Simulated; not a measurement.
# CrAs, PBE with spin-orbit coupling: a self-consistent calculation at fixed positions

Program: an electronic-structure code (development build), plane waves with its own PAW datasets. The cell is a known structure type with other elements put in, at an estimated volume. It was generated, and needn't be a real material.

## Input

Lengths are in Å, energies in eV and positions fractional. Keys for the starting density, mixing and convergence are left out.

```yaml
crystal:
  lattice:
    - [0.0, 2.542066, 2.542066]
    - [2.542066, 0.0, 2.542066]
    - [2.542066, 2.542066, 0.0]
  atoms:
    - { symbol: Cr, position: [0.0, 0.0, 0.0] }
    - { symbol: As, position: [0.25, 0.25, 0.25] }
kpoints:
  mp_grid: { grid: [6, 6, 6], shift: [0.0, 0.0, 0.0] }
magnetization:
  noncollinear: true
  spin_orbit: true
scf:
  occupations: { method: fermi_dirac }
hamiltonian:
  pseudopotentials: { kind: paw_fr }
  xc: pbe
basis:
  ecutwfc: 420
```

## Result

- Free energy: -8232.3312 eV per cell, -4116.1656 eV per atom (its zero depends on the PAW datasets)
- Energy extrapolated to zero smearing: -8232.2622 eV per cell
- Valence electrons: 29
- k-points at the start of the run: 16
- Spin: spinor wavefunctions, with every site's spin moment under 0.01 μB

Electrons near each atom are the smooth valence density's integral over a sphere (radii in Å: Cr 1.40, As 1.40). The spheres may overlap, only waves up to 11 Å⁻¹ are summed, and the values aren't ionic charges.

| Atom | Electrons |
|---|---|
| Cr 1 | 14.08 |
| As 2 | 14.88 |

Long-wave Fourier components of the smooth valence density, as the integral over the cell of the density times exp(-iG·r), in electrons:

| h k l | d, Å | Re | Im |
|---|---|---|---|
| 0 1 0 | 2.935 | 9.26 | -9.95 |
| 1 0 0 | 2.935 | 9.26 | -9.95 |
| 1 1 1 | 2.935 | 9.26 | 9.95 |
| 0 0 1 | 2.935 | 9.26 | -9.95 |
| 0 1 1 | 2.542 | -0.60 | 0.00 |
| 1 0 1 | 2.542 | -0.60 | 0.00 |
| 1 1 0 | 2.542 | -0.60 | 0.00 |
| 1 2 1 | 1.798 | 12.2 | 0.00 |
| 1 -1 0 | 1.798 | 12.2 | 0.00 |
| 2 1 1 | 1.798 | 12.2 | 0.00 |
| 0 1 -1 | 1.798 | 12.2 | 0.00 |
| 1 0 -1 | 1.798 | 12.2 | 0.00 |
| 1 1 2 | 1.798 | 12.2 | 0.00 |
| 0 1 2 | 1.533 | 4.64 | 5.16 |

A later search on this cell and these settings reached a state 166 meV per atom lower, so the state above isn't the ground state.
